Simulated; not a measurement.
# Bi2IO5Lu, PBEsol: a self-consistent calculation at fixed positions

Program: an electronic-structure code (development build), plane waves with its own PAW datasets. The cell is a crystal's, with a point defect. It was generated, and needn't be a real material.

## Input

Lengths are in Å, energies in eV and positions fractional. Keys for the starting density, mixing and convergence are left out.

```yaml
crystal:
  lattice:
    - [3.910917, 0.012404, 0.013061]
    - [0.012404, 3.919993, -0.033511]
    - [0.032198, -0.082616, 9.633483]
  atoms:
    - { symbol: Bi, position: [0.483339, 0.5168, 0.743931] }
    - { symbol: Bi, position: [0.520041, 0.489232, 0.25147] }
    - { symbol: I, position: [0.003167, 0.999204, 0.496016] }
    - { symbol: O, position: [0.492843, 0.983149, 0.859882] }
    - { symbol: O, position: [0.992073, 0.517163, 0.852075] }
    - { symbol: O, position: [0.506689, 0.016569, 0.139903] }
    - { symbol: O, position: [0.002, 0.509894, 0.140259] }
    - { symbol: Lu, position: [0.00198, 0.971928, 0.991468] }
    - { symbol: O, position: [0.589901, 0.539889, 0.505811] }
kpoints:
  mp_grid: { grid: [5, 5, 2], shift: [0.5, 0.0, 0.5] }
magnetization:
  spin_polarized: false
scf:
  occupations: { method: methfessel_paxton, width: 0.0626 }
  lower_state_search: "off"
hamiltonian:
  pseudopotentials: { kind: paw }
  xc: pbesol
basis:
  ecutwfc: 420
```

## Result

- Free energy: -49332.6621 eV per cell, -5481.4069 eV per atom (its zero depends on the PAW datasets)
- Energy extrapolated to zero smearing: -49332.6618 eV per cell
- Valence electrons: 102
- k-points at the start of the run: 25
- Spin: not polarised

Electrons near each atom are the smooth valence density's integral over a sphere (radii in Å: Bi 1.40, I 1.40, O 0.95, Lu 1.40). The spheres may overlap, only waves up to 11 Å⁻¹ are summed, and the values aren't ionic charges.

| Atom | Electrons |
|---|---|
| Bi 1 | 12.84 |
| Bi 2 | 12.81 |
| I 3 | 14.97 |
| O 4 | 5.68 |
| O 5 | 5.69 |
| O 6 | 5.66 |
| O 7 | 5.66 |
| Lu 8 | 22.91 |
| O 9 | 5.44 |

Long-wave Fourier components of the smooth valence density, as its integral over the cell times exp(-iG·r), in electrons:

| h k l | d, Å | Re | Im |
|---|---|---|---|
| 0 0 1 | 9.632 | 16.0 | 1.24 |
| 0 0 2 | 4.816 | 12.7 | 1.74 |
| 0 1 0 | 3.920 | 6.95 | 5.98 |
| 1 0 0 | 3.911 | 7.92 | 2.55 |
| 0 1 -1 | 3.652 | 15.3 | 2.13 |
| 1 0 1 | 3.632 | 13.9 | -1.75 |
| 1 0 -1 | 3.615 | 9.66 | -3.15 |
| 0 1 1 | 3.609 | 9.68 | 2.98 |
| 0 0 3 | 3.211 | -13.1 | 2.00 |
| 0 1 -2 | 3.066 | 40.7 | 0.47 |
| 1 0 2 | 3.046 | 39.3 | 4.70 |
| 1 0 -2 | 3.026 | 38.6 | -1.22 |
| 0 1 2 | 3.015 | 37.5 | 6.83 |
| 1 1 0 | 2.777 | 25.9 | -0.36 |

This state isn't known to be the ground state.
